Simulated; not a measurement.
# K8Zr4, PBE: a self-consistent calculation at fixed positions

Program: an electronic-structure code (development build), plane waves with its own PAW datasets. The cell is a slab in vacuum. It was generated, and needn't be a real material.

## Input

Lengths are in Å, energies in eV and positions fractional. Keys for the starting density, mixing and convergence are left out.

```yaml
crystal:
  lattice:
    - [6.984167, 0.0, 0.0]
    - [-0.024429, -6.658813, 0.0]
    - [0.0, 0.0, 23.990129]
  atoms:
    - { symbol: K, position: [0.250676, 0.582014, 0.03807] }
    - { symbol: K, position: [0.24249, 0.067177, 0.279269] }
    - { symbol: K, position: [0.745825, 0.088904, 0.119361] }
    - { symbol: K, position: [0.740728, 0.578147, 0.360314] }
    - { symbol: Zr, position: [0.244941, 0.086202, 0.120466] }
    - { symbol: Zr, position: [0.242378, 0.582097, 0.36033] }
    - { symbol: Zr, position: [0.759148, 0.582979, 0.037615] }
    - { symbol: Zr, position: [0.750399, 0.078842, 0.277262] }
    - { symbol: K, position: [0.990795, 0.572906, 0.199189] }
    - { symbol: K, position: [0.996065, 0.068926, 0.442578] }
    - { symbol: K, position: [0.488953, 0.584307, 0.200791] }
    - { symbol: K, position: [0.489702, 0.0734, 0.44039] }
kpoints:
  mp_grid: { grid: [3, 3, 1], shift: [0.0, 0.5, 0.0] }
magnetization:
  spin_polarized: false
scf:
  occupations: { method: fermi_dirac }
  lower_state_search: "off"
hamiltonian:
  pseudopotentials: { kind: paw }
  xc: pbe
basis:
  ecutwfc: 420
```

## Result

- Free energy: -29018.6652 eV per cell, -2418.2221 eV per atom (its zero depends on the PAW datasets)
- Energy extrapolated to zero smearing: -29018.0760 eV per cell
- Valence electrons: 120
- k-points at the start of the run: 5
- Spin: not polarised

Electrons near each atom are the smooth valence density's integral over a sphere (radii in Å: K 1.40, Zr 1.40). The spheres may overlap, only waves up to 11 Å⁻¹ are summed, and the values aren't ionic charges.

| Atom | Electrons |
|---|---|
| K 1 | 7.85 |
| K 2 | 7.87 |
| K 3 | 7.87 |
| K 4 | 7.86 |
| Zr 5 | 9.76 |
| Zr 6 | 9.77 |
| Zr 7 | 9.79 |
| Zr 8 | 9.75 |
| K 9 | 7.84 |
| K 10 | 7.82 |
| K 11 | 7.83 |
| K 12 | 7.82 |

Long-wave Fourier components of the smooth valence density, as its integral over the cell times exp(-iG·r), in electrons:

| h k l | d, Å | Re | Im |
|---|---|---|---|
| 0 0 1 | 23.990 | 7.33 | -78.8 |
| 0 0 2 | 11.995 | -4.70 | -1.06 |
| 0 0 3 | 7.997 | 7.89 | -24.7 |
| 1 0 0 | 6.984 | 1.15 | -0.44 |
| 1 0 1 | 6.706 | -0.26 | 1.68 |
| 1 0 -1 | 6.706 | 1.38 | 2.72 |
| 0 1 0 | 6.659 | 0.36 | 0.84 |
| 0 1 1 | 6.416 | -14.4 | 3.39 |
| 0 1 -1 | 6.416 | -12.6 | 8.48 |
| 1 0 2 | 6.036 | 0.91 | -0.43 |
| 1 0 -2 | 6.036 | -0.21 | 0.48 |
| 0 0 4 | 5.997 | -4.29 | -4.71 |
| 0 1 2 | 5.822 | -5.54 | 1.80 |
| 0 1 -2 | 5.822 | -1.47 | 2.65 |

This state isn't known to be the ground state.
